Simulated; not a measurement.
# Bi4Nd2Au2, r2SCAN: a self-consistent calculation at fixed positions

Program: an electronic-structure code (development build), plane waves with its own PAW datasets. The cell is strained, with displaced atoms. It was generated, and needn't be a real material.

## Input

Lengths are in Å, energies in eV and positions fractional. Keys for the starting density, mixing and convergence are left out.

```yaml
crystal:
  lattice:
    - [4.603823, -0.000709, -0.001681]
    - [-0.000709, 4.607082, 0.000575]
    - [-0.003602, 0.001233, 9.876489]
  atoms:
    - { symbol: Bi, position: [0.286728, 0.312159, 0.854297] }
    - { symbol: Bi, position: [0.795532, 0.73315, 0.221149] }
    - { symbol: Nd, position: [0.740747, 0.69357, 0.781754] }
    - { symbol: Nd, position: [0.284981, 0.245436, 0.242019] }
    - { symbol: Bi, position: [0.816457, 0.242103, 0.493703] }
    - { symbol: Bi, position: [0.244511, 0.793014, 0.496688] }
    - { symbol: Au, position: [0.796324, 0.200792, 0.013304] }
    - { symbol: Au, position: [0.304709, 0.677663, 0.990665] }
kpoints:
  mp_grid: { grid: [4, 4, 2], shift: [0.5, 0.5, 0.0] }
magnetization:
  spin_polarized: false
scf:
  occupations: { method: fermi_dirac }
  lower_state_search: standard
hamiltonian:
  pseudopotentials: { kind: paw }
  xc: r2scan
basis:
  ecutwfc: 500
```

## Result

- Free energy: -90657.0843 eV per cell, -11332.1355 eV per atom (its zero depends on the PAW datasets)
- Energy extrapolated to zero smearing: -90656.7493 eV per cell
- Valence electrons: 126
- k-points at the start of the run: 16
- Spin: not polarised

Electrons near each atom are the smooth valence density's integral over a sphere (radii in Å: Bi 1.40, Nd 1.40, Au 1.40). The spheres may overlap, only waves up to 11 Å⁻¹ are summed, and the values aren't ionic charges.

| Atom | Electrons |
|---|---|
| Bi 1 | 13.54 |
| Bi 2 | 12.94 |
| Nd 3 | 11.59 |
| Nd 4 | 11.56 |
| Bi 5 | 12.94 |
| Bi 6 | 12.93 |
| Au 7 | 17.94 |
| Au 8 | 18.37 |

Long-wave Fourier components of the smooth valence density, as its integral over the cell times exp(-iG·r), in electrons:

| h k l | d, Å | Re | Im |
|---|---|---|---|
| 0 0 1 | 9.877 | 22.4 | -4.23 |
| 0 0 2 | 4.938 | 20.9 | 10.6 |
| 0 1 0 | 4.607 | -7.09 | -1.13 |
| 1 0 0 | 4.604 | 2.03 | -0.64 |
| 0 1 1 | 4.176 | -10.1 | -9.49 |
| 0 1 -1 | 4.175 | -7.03 | 3.11 |
| 1 0 -1 | 4.174 | -8.96 | 2.35 |
| 1 0 1 | 4.172 | -3.98 | -6.08 |
| 0 1 2 | 3.369 | 9.49 | -11.2 |
| 1 0 -2 | 3.369 | -7.53 | -2.20 |
| 0 1 -2 | 3.368 | 0.50 | -0.92 |
| 1 0 2 | 3.366 | 14.4 | -9.66 |
| 0 0 3 | 3.292 | -10.3 | 9.61 |
| 1 -1 0 | 3.257 | -4.84 | 11.7 |

This state isn't known to be the ground state.
